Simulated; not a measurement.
# Au4I4, PBE: a self-consistent calculation at fixed positions

Program: an electronic-structure code (development build), plane waves with its own PAW datasets. The cell matches entry 9008986 of the Crystallography Open Database, at 0.998 times its volume per atom.

## Input

Lengths are in Å, energies in eV and positions fractional. Keys for the starting density, mixing and convergence are left out.

```yaml
crystal:
  lattice:
    - [4.34651, 0.0, 0.0]
    - [0.0, 4.34651, 0.0]
    - [0.0, 0.0, 13.718986]
  atoms:
    - { symbol: Au, position: [0.0, 0.0, 0.0] }
    - { symbol: Au, position: [0.5, 0.0, 0.5] }
    - { symbol: Au, position: [0.5, 0.5, 0.0] }
    - { symbol: Au, position: [0.0, 0.5, 0.5] }
    - { symbol: I, position: [0.25, 0.25, 0.153] }
    - { symbol: I, position: [0.25, 0.25, 0.653] }
    - { symbol: I, position: [0.75, 0.75, 0.347] }
    - { symbol: I, position: [0.75, 0.75, 0.847] }
kpoints:
  mp_grid: { grid: [4, 4, 2], shift: [0.0, 0.0, 0.0] }
magnetization:
  spin_polarized: false
scf:
  occupations: { method: fermi_dirac }
  lower_state_search: "off"
hamiltonian:
  pseudopotentials: { kind: paw }
  xc: pbe
basis:
  ecutwfc: 420
```

## Result

- Free energy: -82649.2999 eV per cell, -10331.1625 eV per atom (its zero depends on the PAW datasets)
- Energy extrapolated to zero smearing: -82649.2998 eV per cell
- Valence electrons: 144
- k-points at the start of the run: 12
- Spin: not polarised

Electrons near each atom are the smooth valence density's integral over a sphere (radii in Å: Au 1.40, I 1.40). The spheres may overlap, only waves up to 11 Å⁻¹ are summed, and the values aren't ionic charges.

| Atom | Electrons |
|---|---|
| Au 1 | 17.83 |
| Au 2 | 17.83 |
| Au 3 | 17.83 |
| Au 4 | 17.83 |
| I 5 | 15.14 |
| I 6 | 15.14 |
| I 7 | 15.14 |
| I 8 | 15.14 |

Long-wave Fourier components of the smooth valence density, as its integral over the cell times exp(-iG·r), in electrons:

| h k l | d, Å | Re | Im |
|---|---|---|---|
| 0 0 2 | 6.859 | 47.9 | 0.00 |
| 0 1 2 | 3.671 | -44.0 | 0.00 |
| 0 1 -2 | 3.671 | 44.0 | 0.00 |
| 1 0 2 | 3.671 | -44.0 | 0.00 |
| 1 0 -2 | 3.671 | 44.0 | 0.00 |
| 0 0 4 | 3.430 | 17.6 | 0.00 |
| 1 1 0 | 3.073 | -40.9 | 0.00 |
| 1 -1 0 | 3.073 | 40.9 | 0.00 |
| 1 1 1 | 2.999 | 46.7 | 0.00 |
| 1 1 -1 | 2.999 | 46.7 | 0.00 |
| 1 -1 1 | 2.999 | 46.7 | 0.00 |
| 1 -1 -1 | 2.999 | 46.7 | 0.00 |
| 1 1 2 | 2.805 | 13.1 | 0.00 |
| 1 1 -2 | 2.805 | 13.1 | 0.00 |

This state isn't known to be the ground state.
